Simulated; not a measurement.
# Cl8Be4, PBE: a self-consistent calculation at fixed positions

Program: an electronic-structure code (development build), plane waves with its own PAW datasets. The cell is a slab in vacuum. It was generated, and needn't be a real material.

## Input

Lengths are in Å, energies in eV and positions fractional. Keys for the starting density, mixing and convergence are left out.

```yaml
crystal:
  lattice:
    - [5.235529, 0.0, 0.0]
    - [-0.067861, 5.273094, 0.0]
    - [0.0, 0.0, 22.605424]
  atoms:
    - { symbol: Cl, position: [0.944593, 0.136922, 0.023338] }
    - { symbol: Cl, position: [0.450949, 0.636925, 0.244008] }
    - { symbol: Cl, position: [0.438847, 0.24679, 0.139567] }
    - { symbol: Cl, position: [0.94937, 0.764315, 0.360707] }
    - { symbol: Cl, position: [0.948517, 0.649627, 0.144135] }
    - { symbol: Cl, position: [0.470878, 0.168283, 0.360401] }
    - { symbol: Cl, position: [0.438201, 0.732403, 0.024594] }
    - { symbol: Cl, position: [0.94907, 0.240401, 0.242168] }
    - { symbol: Be, position: [0.7101, 0.440337, 0.197118] }
    - { symbol: Be, position: [0.205913, 0.963643, 0.410356] }
    - { symbol: Be, position: [0.209258, 0.439921, 0.192888] }
    - { symbol: Be, position: [0.702328, 0.962078, 0.410441] }
kpoints:
  mp_grid: { grid: [4, 4, 1], shift: [0.0, 0.0, 0.0] }
magnetization:
  spin_polarized: false
scf:
  occupations: { method: fermi_dirac }
  lower_state_search: "off"
hamiltonian:
  pseudopotentials: { kind: paw }
  xc: pbe
basis:
  ecutwfc: 420
```

## Result

- Free energy: -9013.2474 eV per cell, -751.1039 eV per atom (its zero depends on the PAW datasets)
- Energy extrapolated to zero smearing: -9013.0690 eV per cell
- Valence electrons: 64
- k-points at the start of the run: 10
- Spin: not polarised

Electrons near each atom are the smooth valence density's integral over a sphere (radii in Å: Cl 1.28, Be 1.31). The spheres may overlap, only waves up to 11 Å⁻¹ are summed, and the values aren't ionic charges.

| Atom | Electrons |
|---|---|
| Cl 1 | 5.85 |
| Cl 2 | 6.33 |
| Cl 3 | 6.26 |
| Cl 4 | 6.27 |
| Cl 5 | 6.27 |
| Cl 6 | 6.27 |
| Cl 7 | 5.85 |
| Cl 8 | 6.35 |
| Be 9 | 2.59 |
| Be 10 | 1.75 |
| Be 11 | 2.63 |
| Be 12 | 1.91 |

Long-wave Fourier components of the smooth valence density, as its integral over the cell times exp(-iG·r), in electrons:

| h k l | d, Å | Re | Im |
|---|---|---|---|
| 0 0 1 | 22.605 | 12.3 | -42.9 |
| 0 0 2 | 11.303 | -6.89 | -4.24 |
| 0 0 3 | 7.535 | 6.91 | -6.14 |
| 0 0 4 | 5.651 | -1.35 | 0.76 |
| 0 1 0 | 5.273 | -0.14 | -0.72 |
| 1 0 0 | 5.235 | -0.06 | 0.25 |
| 0 1 1 | 5.135 | -5.71 | 2.91 |
| 0 1 -1 | 5.135 | -2.04 | -4.57 |
| 1 0 1 | 5.100 | 0.64 | -0.86 |
| 1 0 -1 | 5.100 | -0.09 | -0.93 |
| 0 1 2 | 4.779 | 6.15 | 11.8 |
| 0 1 -2 | 4.779 | 11.1 | -5.45 |
| 1 0 2 | 4.750 | -1.24 | -0.79 |
| 1 0 -2 | 4.750 | 0.94 | -0.10 |

This state isn't known to be the ground state.
